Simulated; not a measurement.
# Ru4S6Sn2, r2SCAN: a self-consistent calculation at fixed positions

Program: an electronic-structure code (development build), plane waves with its own PAW datasets. The cell is a known structure type with other elements put in, at an estimated volume. It was generated, and needn't be a real material.

## Input

Lengths are in Å, energies in eV and positions fractional. Keys for the starting density, mixing and convergence are left out.

```yaml
crystal:
  lattice:
    - [6.610319, 0.0, 0.0]
    - [3.305159, -5.731493, 0.0]
    - [2.198564, 0.0, -6.246637]
  atoms:
    - { symbol: Ru, position: [0.243, 0.4874, 0.5016] }
    - { symbol: Ru, position: [0.7304, 0.5126, 0.0016] }
    - { symbol: Ru, position: [0.3872, 0.175, 0.0181] }
    - { symbol: Ru, position: [0.5622, 0.825, 0.5181] }
    - { symbol: S, position: [0.7767, 0.1556, 0.8877] }
    - { symbol: S, position: [0.9323, 0.8444, 0.3877] }
    - { symbol: S, position: [0.5968, 0.5242, 0.3821] }
    - { symbol: S, position: [0.121, 0.4758, 0.8821] }
    - { symbol: S, position: [0.4684, 0.819, 0.8815] }
    - { symbol: S, position: [0.2874, 0.181, 0.3815] }
    - { symbol: Sn, position: [0.0898, 0.8204, 0.0] }
    - { symbol: Sn, position: [0.9102, 0.1796, 0.5] }
kpoints:
  mp_grid: { grid: [4, 3, 3], shift: [0.5, 0.0, 0.5] }
magnetization:
  spin_polarized: false
scf:
  occupations: { method: fermi_dirac }
  lower_state_search: "off"
hamiltonian:
  pseudopotentials: { kind: paw }
  xc: r2scan
basis:
  ecutwfc: 500
```

## Result

- Free energy: -41073.8088 eV per cell, -3422.8174 eV per atom (its zero depends on the PAW datasets)
- Energy extrapolated to zero smearing: -41073.6517 eV per cell
- Valence electrons: 128
- k-points at the start of the run: 18
- Spin: not polarised

Electrons near each atom are the smooth valence density's integral over a sphere (radii in Å: Ru 1.40, S 1.32, Sn 1.40). The spheres may overlap, only waves up to 11 Å⁻¹ are summed, and the values aren't ionic charges.

| Atom | Electrons |
|---|---|
| Ru 1 | 15.34 |
| Ru 2 | 15.34 |
| Ru 3 | 15.35 |
| Ru 4 | 15.35 |
| S 5 | 5.60 |
| S 6 | 5.60 |
| S 7 | 5.73 |
| S 8 | 5.73 |
| S 9 | 5.85 |
| S 10 | 5.85 |
| Sn 11 | 12.48 |
| Sn 12 | 12.48 |

Long-wave Fourier components of the smooth valence density, as its integral over the cell times exp(-iG·r), in electrons:

| h k l | d, Å | Re | Im |
|---|---|---|---|
| 0 1 0 | 5.731 | -5.11 | 0.00 |
| 1 0 0 | 5.478 | -5.70 | -3.27 |
| 1 1 0 | 5.478 | -5.70 | -3.27 |
| 1 0 1 | 4.885 | -1.39 | 1.26 |
| 1 1 1 | 4.885 | 1.39 | -1.26 |
| 0 1 1 | 4.223 | -2.28 | -1.86 |
| 0 1 -1 | 4.223 | 2.28 | -1.85 |
| 1 0 -1 | 3.627 | 1.33 | 1.12 |
| 1 1 -1 | 3.627 | -1.33 | -1.13 |
| 1 2 0 | 3.258 | 3.87 | 2.50 |
| 1 -1 0 | 3.258 | 3.87 | 2.51 |
| 1 0 2 | 3.135 | -3.88 | 0.83 |
| 1 1 2 | 3.135 | -3.88 | 0.83 |
| 0 0 2 | 3.123 | 58.1 | 11.6 |

This state isn't known to be the ground state.
